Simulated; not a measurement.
# CrSe, PBE +U: a self-consistent calculation at fixed positions

Program: an electronic-structure code (development build), plane waves with its own PAW datasets. The cell is a known structure type with other elements put in, at an estimated volume. It was generated, and needn't be a real material.

## Input

Lengths are in Å, energies in eV and positions fractional. Keys for the starting density, mixing and convergence are left out.

```yaml
crystal:
  lattice:
    - [0.0, 2.70721857, 2.70721857]
    - [2.70721857, 0.0, 2.70721857]
    - [2.70721857, 2.70721857, 0.0]
  atoms:
    - { symbol: Cr, position: [0.0, 0.0, 0.0], spin: 4.0 }
    - { symbol: Se, position: [0.5, 0.5, 0.5] }
kpoints:
  mp_grid: { grid: [6, 6, 6], shift: [0.0, 0.0, 0.0] }
magnetization:
  spin_polarized: true
scf:
  occupations: { method: gaussian, width: 0.0682 }
hamiltonian:
  pseudopotentials: { kind: paw }
  xc: pbe
  hubbard:
    projectors: all-electron-ortho-atomic
    sites: [{ species: Cr, l: d, u_eff: 4.71 }]
basis:
  ecutwfc: 420
```

## Result

- Free energy: -8845.6673 eV per cell, -4422.8337 eV per atom (its zero depends on the PAW datasets)
- Energy extrapolated to zero smearing: -8845.6657 eV per cell
- Valence electrons: 30
- k-points at the start of the run: 16
- Spin: collinear
- Total spin moment of the cell: about 4.0 μB

Electrons near each atom are the smooth valence density's integral over a sphere (radii in Å: Cr 1.40, Se 1.40). The spheres may overlap, only waves up to 11 Å⁻¹ are summed, and the values aren't ionic charges. The spin moments are the program's own, from other spheres that don't overlap.

| Atom | Electrons | Spin moment, μB |
|---|---|---|
| Cr 1 | 13.02 | 3.91 |
| Se 2 | 15.12 | -0.30 |

Eigenvalues of the Hubbard occupation matrices (spin up; spin down):

- Cr 1 3d: 0.79 0.79 0.99 0.99 0.99; 0.03 0.03 0.03 0.09 0.09

Long-wave Fourier components of the smooth valence density, as the integral over the cell of the density times exp(-iG·r), in electrons:

| h k l | d, Å | Re | Im |
|---|---|---|---|
| 0 1 0 | 3.126 | -1.55 | 0.00 |
| 1 0 0 | 3.126 | -1.55 | 0.00 |
| 0 0 1 | 3.126 | -1.55 | 0.00 |
| 1 1 1 | 3.126 | -1.55 | 0.00 |
| 0 1 1 | 2.707 | 18.9 | 0.00 |
| 1 0 1 | 2.707 | 18.9 | 0.00 |
| 1 1 0 | 2.707 | 18.9 | 0.00 |
| 1 -1 0 | 1.914 | 13.8 | 0.00 |
| 0 1 -1 | 1.914 | 13.8 | 0.00 |
| 1 0 -1 | 1.914 | 13.8 | 0.00 |
| 1 1 2 | 1.914 | 13.8 | 0.00 |
| 1 2 1 | 1.914 | 13.8 | 0.00 |
| 2 1 1 | 1.914 | 13.8 | 0.00 |
| 0 2 1 | 1.633 | -0.97 | 0.00 |

This state isn't known to be the ground state.
